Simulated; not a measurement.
# Bi2O2I2, a composed functional: a self-consistent calculation at fixed positions

Program: an electronic-structure code (development build), plane waves with its own PAW datasets. The cell is strained, with displaced atoms. It was generated, and needn't be a real material.

## Input

Lengths are in Å, energies in eV and positions fractional. Keys for the starting density, mixing and convergence are left out.

```yaml
crystal:
  lattice:
    - [3.998052, 0.017966, -0.002175]
    - [0.017966, 3.987634, -0.010307]
    - [-0.004986, -0.023626, 9.726916]
  atoms:
    - { symbol: Bi, position: [0.234204, 0.254505, 0.135534] }
    - { symbol: Bi, position: [0.751927, 0.741293, 0.864679] }
    - { symbol: O, position: [0.249401, 0.74852, 0.999738] }
    - { symbol: O, position: [0.74661, 0.241955, 0.004626] }
    - { symbol: I, position: [0.251785, 0.232422, 0.668021] }
    - { symbol: I, position: [0.75662, 0.74639, 0.329054] }
kpoints:
  mp_grid: { grid: [3, 3, 1], shift: [0, 0, 0] }
magnetization:
  spin_polarized: false
scf:
  occupations: { method: fermi_dirac, width: 0.1287 }
hamiltonian:
  pseudopotentials: { kind: paw }
  xc:
    exchange: pbe
    correlation: pbe
    exx: { coeff: 0.217, omega: 0.141 }
basis:
  ecutwfc: 420
```

## Result

The hybrid ran on the mesh above. Its free energy and density were then corrected to a 5×5×2 mesh, by adding the change that a PBE run showed between the two meshes.

- Free energy: -40968.2898 eV per cell, -6828.0483 eV per atom (its zero depends on the PAW datasets)
- Valence electrons: 76
- k-points at the start of the run: 5
- Spin: not polarised

Electrons near each atom are the smooth valence density's integral over a sphere (radii in Å: Bi 1.40, O 0.95, I 1.40). The spheres may overlap, only waves up to 11 Å⁻¹ are summed, and the values aren't ionic charges.

| Atom | Electrons |
|---|---|
| Bi 1 | 12.51 |
| Bi 2 | 12.48 |
| O 3 | 5.62 |
| O 4 | 5.63 |
| I 5 | 15.10 |
| I 6 | 15.11 |

Long-wave Fourier components of the smooth valence density, as its integral over the cell times exp(-iG·r), in electrons:

| h k l | d, Å | Re | Im |
|---|---|---|---|
| 0 0 1 | 9.727 | 14.4 | -0.33 |
| 0 0 2 | 4.863 | -6.58 | -0.56 |
| 1 0 0 | 3.998 | 1.39 | 0.04 |
| 0 1 0 | 3.987 | 0.48 | 0.07 |
| 1 0 -1 | 3.699 | -6.41 | 1.39 |
| 1 0 1 | 3.696 | 7.25 | -0.93 |
| 0 1 -1 | 3.696 | -7.25 | -1.02 |
| 0 1 1 | 3.683 | 5.62 | 1.34 |
| 0 0 3 | 3.242 | 16.9 | 0.23 |
| 0 1 -2 | 3.091 | 33.5 | 1.09 |
| 1 0 -2 | 3.090 | 32.8 | -0.09 |
| 1 0 2 | 3.087 | -33.5 | -0.52 |
| 0 1 2 | 3.076 | -33.8 | -1.71 |
| 1 1 0 | 2.836 | -25.2 | -1.23 |

This state isn't known to be the ground state.
